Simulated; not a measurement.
# MnNbF6, PBE with spin-orbit coupling: a self-consistent calculation at fixed positions

Program: an electronic-structure code (development build), plane waves with its own PAW datasets. The cell is strained, with displaced atoms. It was generated, and needn't be a real material.

## Input

Lengths are in Å, energies in eV and positions fractional. Keys for the starting density, mixing and convergence are left out.

```yaml
crystal:
  lattice:
    - [5.501236, 0.005584, 0.003834]
    - [-2.745782, 4.755046, -0.002298]
    - [0.000194, -3.172281, 4.894527]
  atoms:
    - { symbol: Mn, position: [0.508953, 0.011533, 0.500555], spin: 4.5, spin_axis: [1.0, 0.00102, 0.0007] }
    - { symbol: Nb, position: [0.011584, 0.010019, 0.99915], spin: 1, spin_axis: [1.0, 0.00102, 0.0007] }
    - { symbol: F, position: [0.346594, 0.483539, 0.24216] }
    - { symbol: F, position: [0.734211, 0.096506, 0.23315] }
    - { symbol: F, position: [0.130219, 0.911558, 0.245618] }
    - { symbol: F, position: [0.654608, 0.499884, 0.746607] }
    - { symbol: F, position: [0.232582, 0.889095, 0.764169] }
    - { symbol: F, position: [0.861592, 0.105695, 0.746409] }
kpoints:
  mp_grid: { grid: [4, 5, 4], shift: [0.5, 0.0, 0.0] }
magnetization:
  noncollinear: true
  spin_orbit: true
scf:
  occupations: { method: fermi_dirac }
hamiltonian:
  pseudopotentials: { kind: paw_fr }
  xc: pbe
basis:
  ecutwfc: 420
```

## Result

The moments were held by a constraint that the input above leaves out: spin_locking {"lock_directions": true}.

- Free energy: -13307.6445 eV per cell, -1663.4556 eV per atom (its zero depends on the PAW datasets)
- Energy extrapolated to zero smearing: -13307.5616 eV per cell
- Valence electrons: 70
- k-points at the start of the run: 80
- Spin: spinor wavefunctions
- Total spin moment of the cell: about (6.0, 0.0, 0.0) μB

Electrons near each atom are the smooth valence density's integral over a sphere (radii in Å: Mn 1.40, Nb 1.40, F 0.96). The spheres may overlap, only waves up to 11 Å⁻¹ are summed, and the values aren't ionic charges. The spin moments are the program's own, under a smooth weight round each atom that overlaps its neighbours', so an atom can show some of a neighbour's spin and they needn't add up to the total.

| Atom | Electrons | Spin moment (x, y, z), μB |
|---|---|---|
| Mn 1 | 14.00 | 4.28, 0.00, 0.00 |
| Nb 2 | 11.56 | 0.72, 0.00, 0.00 |
| F 3 | 6.72 | 0.19, 0.00, 0.00 |
| F 4 | 6.70 | 0.21, 0.00, 0.00 |
| F 5 | 6.72 | 0.17, 0.00, 0.00 |
| F 6 | 6.72 | 0.25, 0.00, 0.00 |
| F 7 | 6.73 | 0.16, 0.00, 0.00 |
| F 8 | 6.71 | 0.21, 0.00, 0.00 |

Long-wave Fourier components of the smooth valence density, as the integral over the cell of the density times exp(-iG·r), in electrons:

| h k l | d, Å | Re | Im |
|---|---|---|---|
| 0 0 1 | 4.894 | -1.54 | 0.12 |
| 1 0 0 | 4.535 | -1.85 | 0.35 |
| 0 1 -1 | 4.526 | -1.23 | 1.18 |
| 1 -1 0 | 4.525 | -1.56 | -1.04 |
| 1 0 -1 | 3.996 | 27.1 | -2.85 |
| 1 -1 1 | 3.995 | 26.8 | -0.74 |
| 0 1 0 | 3.992 | 27.5 | -2.16 |
| 1 0 1 | 2.910 | 10.2 | -0.55 |
| 0 1 -2 | 2.906 | 11.3 | -0.60 |
| 1 -1 -1 | 2.905 | 9.60 | 0.97 |
| 2 -1 0 | 2.751 | 3.90 | -3.21 |
| 1 1 -1 | 2.750 | 1.81 | -3.42 |
| 1 -2 1 | 2.745 | 0.52 | 0.35 |
| 1 -1 2 | 2.500 | -3.45 | 0.21 |
